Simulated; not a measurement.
# Cu2LuGe2, PBE with spin-orbit coupling: a self-consistent calculation at fixed positions

Program: an electronic-structure code (development build), plane waves with its own PAW datasets. The cell is a known structure type with other elements put in, at an estimated volume. It was generated, and needn't be a real material.

## Input

Lengths are in Å, energies in eV and positions fractional. Keys for the starting density, mixing and convergence are left out.

```yaml
crystal:
  lattice:
    - [0.0, 3.988134, 0.0]
    - [3.988134, 0.0, 0.0]
    - [1.994067, 1.994067, -5.159818]
  atoms:
    - { symbol: Cu, position: [0.3823, 0.3823, 0.2354], spin: 1, spin_axis: [0.33912, 0.33912, -0.8775] }
    - { symbol: Cu, position: [0.6177, 0.6177, 0.7646], spin: 1, spin_axis: [0.33912, 0.33912, -0.8775] }
    - { symbol: Lu, position: [0.0, 0.0, 0.0] }
    - { symbol: Ge, position: [0.75, 0.25, 0.5] }
    - { symbol: Ge, position: [0.25, 0.75, 0.5] }
kpoints:
  mp_grid: { grid: [5, 5, 4], shift: [0.5, 0.5, 0.0] }
magnetization:
  noncollinear: true
  spin_orbit: true
scf:
  occupations: { method: fermi_dirac }
hamiltonian:
  pseudopotentials: { kind: paw_fr }
  xc: pbe
basis:
  ecutwfc: 420
```

## Result

- Free energy: -36592.0655 eV per cell, -7318.4131 eV per atom (its zero depends on the PAW datasets)
- Energy extrapolated to zero smearing: -36592.0310 eV per cell
- Valence electrons: 91
- k-points at the start of the run: 33
- Spin: spinor wavefunctions, with every site's spin moment under 0.01 μB

Electrons near each atom are the smooth valence density's integral over a sphere (radii in Å: Cu 1.40, Lu 1.40, Ge 1.40). The spheres may overlap, only waves up to 11 Å⁻¹ are summed, and the values aren't ionic charges.

| Atom | Electrons |
|---|---|
| Cu 1 | 18.88 |
| Cu 2 | 18.88 |
| Lu 3 | 22.72 |
| Ge 4 | 13.10 |
| Ge 5 | 13.10 |

Long-wave Fourier components of the smooth valence density, as its integral over the cell times exp(-iG·r), in electrons:

| h k l | d, Å | Re | Im |
|---|---|---|---|
| 0 0 1 | 5.160 | 0.52 | 0.00 |
| 0 1 0 | 3.720 | -4.34 | 0.00 |
| 0 1 1 | 3.720 | -4.35 | 0.00 |
| 1 0 0 | 3.720 | -4.34 | 0.00 |
| 1 0 1 | 3.720 | -4.35 | 0.00 |
| 1 1 1 | 2.820 | 26.0 | 0.00 |
| 1 -1 0 | 2.820 | 26.0 | 0.00 |
| 0 1 2 | 2.605 | 32.0 | 0.00 |
| 0 1 -1 | 2.605 | 32.0 | 0.00 |
| 1 0 2 | 2.605 | 32.0 | 0.00 |
| 1 0 -1 | 2.605 | 32.0 | 0.00 |
| 0 0 2 | 2.580 | 6.66 | 0.00 |
| 1 1 0 | 2.475 | 34.6 | 0.00 |
| 1 1 2 | 2.475 | 34.6 | 0.00 |

This state isn't known to be the ground state.
